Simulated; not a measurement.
# Co2Br4, PBE: a self-consistent calculation at fixed positions

Program: an electronic-structure code (development build), plane waves with its own PAW datasets. The cell is strained, with displaced atoms. It was generated, and needn't be a real material.

## Input

Lengths are in Å, energies in eV and positions fractional. Keys for the starting density, mixing and convergence are left out.

```yaml
crystal:
  lattice:
    - [5.53155, 3.20625, 0.086797]
    - [-1.801282, 3.13252, -0.08326]
    - [0.140703, -0.077855, 6.414952]
  atoms:
    - { symbol: Co, position: [0.022775, 0.99118, 0.990151] }
    - { symbol: Co, position: [0.50626, 0.498255, 0.995718] }
    - { symbol: Br, position: [0.174156, 0.506937, 0.243269] }
    - { symbol: Br, position: [0.664282, 0.005293, 0.253807] }
    - { symbol: Br, position: [0.335647, 0.99416, 0.749873] }
    - { symbol: Br, position: [0.844932, 0.473219, 0.744381] }
kpoints:
  mp_grid: { grid: [3, 5, 3], shift: [0.0, 0.5, 0.0] }
magnetization:
  spin_polarized: false
scf:
  occupations: { method: fermi_dirac }
  lower_state_search: "off"
hamiltonian:
  pseudopotentials: { kind: paw }
  xc: pbe
basis:
  ecutwfc: 420
```

## Result

- Free energy: -21385.0400 eV per cell, -3564.1733 eV per atom (its zero depends on the PAW datasets)
- Energy extrapolated to zero smearing: -21384.8559 eV per cell
- Valence electrons: 62
- k-points at the start of the run: 23
- Spin: not polarised

Electrons near each atom are the smooth valence density's integral over a sphere (radii in Å: Co 1.39, Br 1.40). The spheres may overlap, only waves up to 11 Å⁻¹ are summed, and the values aren't ionic charges.

| Atom | Electrons |
|---|---|
| Co 1 | 16.15 |
| Co 2 | 16.12 |
| Br 3 | 6.03 |
| Br 4 | 5.99 |
| Br 5 | 6.04 |
| Br 6 | 6.01 |

Long-wave Fourier components of the smooth valence density, as the integral over the cell of the density times exp(-iG·r), in electrons:

| h k l | d, Å | Re | Im |
|---|---|---|---|
| 0 0 1 | 6.408 | 31.2 | 1.38 |
| 1 0 0 | 6.392 | -0.18 | -1.95 |
| 1 0 1 | 4.587 | 0.03 | -0.92 |
| 1 0 -1 | 4.466 | -0.23 | -2.92 |
| 0 1 0 | 3.611 | 0.04 | 0.15 |
| 0 1 -1 | 3.208 | -0.55 | 0.11 |
| 0 0 2 | 3.204 | 13.1 | 1.97 |
| 2 0 0 | 3.196 | 19.3 | -4.31 |
| 1 1 0 | 3.150 | 20.1 | -1.50 |
| 1 -1 0 | 3.138 | 18.4 | -2.72 |
| 0 1 1 | 3.087 | 0.24 | 1.06 |
| 1 0 2 | 2.896 | -0.14 | -0.55 |
| 2 0 1 | 2.891 | 15.0 | -2.97 |
| 1 -1 1 | 2.878 | 32.9 | -2.35 |

This state isn't known to be the ground state. Spin polarisation was switched off, and a magnetic state may lie much lower.
